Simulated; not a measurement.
# Ni, a composed functional: a self-consistent calculation at fixed positions

Program: an electronic-structure code (development build), plane waves with its own PAW datasets. The cell is a known structure type with other elements put in, at an estimated volume. It was generated, and needn't be a real material.

## Input

Lengths are in Å, energies in eV and positions fractional. Keys for the starting density, mixing and convergence are left out.

```yaml
crystal:
  lattice:
    - [0.0, 1.655909, 1.655909]
    - [1.655909, 0.0, 1.655909]
    - [1.655909, 1.655909, 0.0]
  atoms:
    - { symbol: Ni, position: [0.0, 0.0, 0.0] }
kpoints:
  mp_grid: { grid: [9, 9, 9], shift: [0.0, 0.0, 0.0] }
magnetization:
  spin_polarized: false
scf:
  occupations: { method: tetrahedron }
  lower_state_search: "off"
hamiltonian:
  pseudopotentials: { kind: paw }
  xc: { exchange: { slater: 0.1, pbe: 0.9 }, correlation: pbe }
basis:
  ecutwfc: 420
```

## Result

- Free energy: -5829.7989 eV per cell, -5829.7989 eV per atom (its zero depends on the PAW datasets)
- Valence electrons: 18
- k-points at the start of the run: 35
- Spin: not polarised

Electrons near each atom are the smooth valence density's integral over a sphere (radii in Å: Ni 1.38). The spheres may overlap, only waves up to 11 Å⁻¹ are summed, and the values aren't ionic charges.

| Atom | Electrons |
|---|---|
| Ni 1 | 18.40 |

Long-wave Fourier components of the smooth valence density, as its integral over the cell times exp(-iG·r), in electrons:

| h k l | d, Å | Re | Im |
|---|---|---|---|
| 0 0 1 | 1.912 | 10.0 | 0.00 |
| 0 1 0 | 1.912 | 10.0 | 0.00 |
| 1 0 0 | 1.912 | 10.0 | 0.00 |
| 1 1 1 | 1.912 | 10.0 | 0.00 |
| 0 1 1 | 1.656 | 8.72 | 0.00 |
| 1 0 1 | 1.656 | 8.72 | 0.00 |
| 1 1 0 | 1.656 | 8.72 | 0.00 |
| 0 1 -1 | 1.171 | 5.36 | 0.00 |
| 1 0 -1 | 1.171 | 5.36 | 0.00 |
| 1 1 2 | 1.171 | 5.36 | 0.00 |
| 1 2 1 | 1.171 | 5.36 | 0.00 |
| 1 -1 0 | 1.171 | 5.36 | 0.00 |
| 2 1 1 | 1.171 | 5.36 | 0.00 |
| 0 1 2 | 0.999 | 3.83 | 0.00 |

This state isn't known to be the ground state.
